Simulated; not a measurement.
# Bi2Se2Te, CAM-B3LYP: a self-consistent calculation at fixed positions

Program: an electronic-structure code (development build), plane waves with its own PAW datasets. The cell is strained, with displaced atoms. It was generated, and needn't be a real material.

## Input

Lengths are in Å, energies in eV and positions fractional. Keys for the starting density, mixing and convergence are left out.

```yaml
crystal:
  lattice:
    - [4.311564, 0.083246, 0.024539]
    - [-2.083689, 3.648889, 0.125129]
    - [-2.074774, 1.556919, 9.902049]
  atoms:
    - { symbol: Bi, position: [0.372734, 0.58037, 0.199602] }
    - { symbol: Bi, position: [0.644242, 0.437723, 0.795708] }
    - { symbol: Se, position: [0.225417, 0.812511, 0.620253] }
    - { symbol: Se, position: [0.753227, 0.211758, 0.366633] }
    - { symbol: Te, position: [0.987075, 0.980529, 0.999463] }
kpoints:
  mp_grid: { grid: [3, 3, 1], shift: [0, 0, 0] }
magnetization:
  spin_polarized: false
scf:
  occupations: { method: fermi_dirac }
hamiltonian:
  pseudopotentials: { kind: paw }
  xc: cam_b3lyp
basis:
  ecutwfc: 420
```

## Result

The hybrid ran on the mesh above. Its free energy and density were then corrected to a 5×5×2 mesh, by adding the change that a BLYP run showed between the two meshes.

- Free energy: -42829.0488 eV per cell, -8565.8098 eV per atom (its zero depends on the PAW datasets)
- Valence electrons: 78
- k-points at the start of the run: 5
- Spin: not polarised

Electrons near each atom are the smooth valence density's integral over a sphere (radii in Å: Bi 1.40, Se 1.40, Te 1.40). The spheres may overlap, only waves up to 11 Å⁻¹ are summed, and the values aren't ionic charges.

| Atom | Electrons |
|---|---|
| Bi 1 | 12.59 |
| Bi 2 | 12.58 |
| Se 3 | 14.83 |
| Se 4 | 14.87 |
| Te 5 | 14.22 |

Long-wave Fourier components of the smooth valence density, as its integral over the cell times exp(-iG·r), in electrons:

| h k l | d, Å | Re | Im |
|---|---|---|---|
| 0 0 1 | 9.848 | 1.83 | -0.70 |
| 0 0 2 | 4.924 | -6.36 | -0.53 |
| 1 0 0 | 3.774 | 0.71 | 1.71 |
| 1 -1 -1 | 3.643 | 3.97 | 0.56 |
| 0 1 1 | 3.635 | -8.21 | 2.03 |
| 1 0 -1 | 3.624 | 1.71 | -0.29 |
| 0 1 0 | 3.620 | 1.60 | 1.70 |
| 1 -1 0 | 3.527 | -6.29 | -3.56 |
| 1 0 1 | 3.432 | 9.56 | 3.19 |
| 1 -1 -2 | 3.317 | 6.63 | 0.46 |
| 0 0 3 | 3.283 | 13.5 | 1.60 |
| 0 1 2 | 3.234 | 48.1 | 0.99 |
| 0 1 -1 | 3.201 | 8.95 | 0.77 |
| 1 0 -2 | 3.121 | 47.7 | -0.90 |

This state isn't known to be the ground state.
